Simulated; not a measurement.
# Be6Pr6Si, PBE: a self-consistent calculation at fixed positions

Program: an electronic-structure code (development build), plane waves with its own PAW datasets. The system is an isolated atom, molecule or cluster in a periodic box.

## Input

Lengths are in Å, energies in eV and positions fractional. Keys for the starting density, mixing and convergence are left out.

```yaml
crystal:
  lattice:
    - [18.067496, 0.0, 0.0]
    - [0.0, 18.067496, 0.0]
    - [0.0, 0.0, 18.067496]
  atoms:
    - { symbol: Be, position: [0.452945861, 0.418499773, 0.388222588] }
    - { symbol: Pr, position: [0.39692031, 0.321460593, 0.5] }
    - { symbol: Be, position: [0.452945861, 0.418499773, 0.611777412] }
    - { symbol: Pr, position: [0.339979309, 0.5, 0.5] }
    - { symbol: Pr, position: [0.580010345, 0.361417902, 0.5] }
    - { symbol: Si, position: [0.5, 0.5, 0.5] }
    - { symbol: Be, position: [0.594108278, 0.5, 0.388222588] }
    - { symbol: Be, position: [0.452945861, 0.581500227, 0.388222588] }
    - { symbol: Pr, position: [0.706159379, 0.5, 0.5] }
    - { symbol: Pr, position: [0.580010345, 0.638582098, 0.5] }
    - { symbol: Pr, position: [0.39692031, 0.678539407, 0.5] }
    - { symbol: Be, position: [0.594108278, 0.5, 0.611777412] }
    - { symbol: Be, position: [0.452945861, 0.581500227, 0.611777412] }
kpoints:
  mp_grid: { grid: [1, 1, 1], shift: [0.0, 0.0, 0.0] }
magnetization:
  spin_polarized: false
scf:
  occupations: { method: gaussian, width: 0.0136 }
  lower_state_search: "off"
hamiltonian:
  pseudopotentials: { kind: paw }
  xc: pbe
basis:
  ecutwfc: 420
```

## Result

- Free energy: -42773.3484 eV per cell, -3290.2576 eV per atom (its zero depends on the PAW datasets)
- Energy extrapolated to zero smearing: -42773.3301 eV per cell
- Valence electrons: 94
- k-points at the start of the run: 1
- Spin: not polarised

Electrons near each atom are the smooth valence density's integral over a sphere (radii in Å: Be 1.31, Pr 1.40, Si 1.40). The spheres may overlap, only waves up to 11 Å⁻¹ are summed, and the values aren't ionic charges.

| Atom | Electrons |
|---|---|
| Be 1 | 1.36 |
| Pr 2 | 10.44 |
| Be 3 | 1.36 |
| Pr 4 | 10.44 |
| Pr 5 | 10.44 |
| Si 6 | 3.25 |
| Be 7 | 1.36 |
| Be 8 | 1.36 |
| Pr 9 | 10.44 |
| Pr 10 | 10.44 |
| Pr 11 | 10.44 |
| Be 12 | 1.36 |
| Be 13 | 1.36 |

Long-wave Fourier components of the smooth valence density, as its integral over the cell times exp(-iG·r), in electrons:

| h k l | d, Å | Re | Im |
|---|---|---|---|
| 0 0 1 | 18.067 | -88.2 | 0.00 |
| 0 1 0 | 18.067 | -67.4 | 0.00 |
| 1 0 0 | 18.067 | -67.4 | -1.65 |
| 0 1 1 | 12.776 | 62.7 | 0.00 |
| 0 1 -1 | 12.776 | 62.7 | 0.00 |
| 1 0 1 | 12.776 | 62.7 | 1.57 |
| 1 0 -1 | 12.776 | 62.7 | 1.57 |
| 1 1 0 | 12.776 | 46.0 | -2.78 |
| 1 -1 0 | 12.776 | 46.0 | -2.78 |
| 1 1 1 | 10.431 | -42.3 | 2.65 |
| 1 1 -1 | 10.431 | -42.3 | 2.65 |
| 1 -1 1 | 10.431 | -42.3 | 2.65 |
| 1 -1 -1 | 10.431 | -42.3 | 2.65 |
| 0 0 2 | 9.034 | 74.1 | 0.00 |

This state isn't known to be the ground state.
